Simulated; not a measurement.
# PbSiS4Li2, a composed functional: a self-consistent calculation at fixed positions

Program: an electronic-structure code (development build), plane waves with its own PAW datasets. The cell is a known structure type with other elements put in, then strained and with its atoms displaced. It was generated, and needn't be a real material.

## Input

Lengths are in Å, energies in eV and positions fractional. Keys for the starting density, mixing and convergence are left out.

```yaml
crystal:
  lattice:
    - [-3.093964, 3.192465, 3.83335]
    - [3.263081, -3.150161, 3.939934]
    - [3.240301, 3.296498, -3.797795]
  atoms:
    - { symbol: Pb, position: [0.059234, 0.044576, 0.061005] }
    - { symbol: Si, position: [0.534971, 0.477292, 0.997557] }
    - { symbol: S, position: [0.458555, 0.426112, 0.570711] }
    - { symbol: S, position: [0.528881, 0.165759, 0.007602] }
    - { symbol: S, position: [0.899696, 0.81772, 0.365088] }
    - { symbol: S, position: [0.109939, 0.495562, 0.918741] }
    - { symbol: Li, position: [0.737841, 0.207163, 0.524193] }
    - { symbol: Li, position: [0.222014, 0.739074, 0.434741] }
kpoints:
  mp_grid: { grid: [4, 4, 4], shift: [0.5, 0.5, 0.5] }
magnetization:
  spin_polarized: false
scf:
  occupations: { method: fermi_dirac, width: 0.0538 }
  lower_state_search: "off"
hamiltonian:
  pseudopotentials: { kind: paw }
  xc:
    exchange: { pbe: { weight: 1.0, kappa: 1.13, mu: 0.2575 } }
    correlation: pbe
basis:
  ecutwfc: 420
```

## Result

- Free energy: -16690.7979 eV per cell, -2086.3497 eV per atom (its zero depends on the PAW datasets)
- Energy extrapolated to zero smearing: -16690.7979 eV per cell
- Valence electrons: 48
- k-points at the start of the run: 32
- Spin: not polarised

Electrons near each atom are the smooth valence density's integral over a sphere (radii in Å: Pb 1.40, Si 1.40, S 1.32, Li 1.40). The spheres may overlap, only waves up to 11 Å⁻¹ are summed, and the values aren't ionic charges.

| Atom | Electrons |
|---|---|
| Pb 1 | 11.85 |
| Si 2 | 4.00 |
| S 3 | 5.42 |
| S 4 | 5.64 |
| S 5 | 5.48 |
| S 6 | 5.35 |
| Li 7 | 3.01 |
| Li 8 | 3.18 |

Long-wave Fourier components of the smooth valence density, as its integral over the cell times exp(-iG·r), in electrons:

| h k l | d, Å | Re | Im |
|---|---|---|---|
| 0 1 0 | 5.092 | 3.82 | -5.23 |
| 1 0 0 | 5.001 | 6.33 | -3.90 |
| 0 1 -1 | 4.955 | 3.43 | 1.28 |
| 1 0 -1 | 4.879 | 5.56 | 0.91 |
| 0 0 1 | 4.694 | 8.83 | -3.82 |
| 1 -1 0 | 4.489 | 9.56 | -4.92 |
| 1 1 -1 | 3.884 | 0.03 | -2.72 |
| 1 -1 -1 | 3.247 | 6.11 | 3.93 |
| 1 -1 1 | 3.242 | 1.34 | -4.45 |
| 1 1 0 | 3.050 | 9.04 | 5.45 |
| 0 2 -1 | 2.972 | 11.7 | -9.02 |
| 1 1 -2 | 2.938 | 12.9 | 8.55 |
| 2 0 -1 | 2.904 | 9.04 | -8.79 |
| 0 1 1 | 2.804 | 7.91 | -9.63 |

This state isn't known to be the ground state.
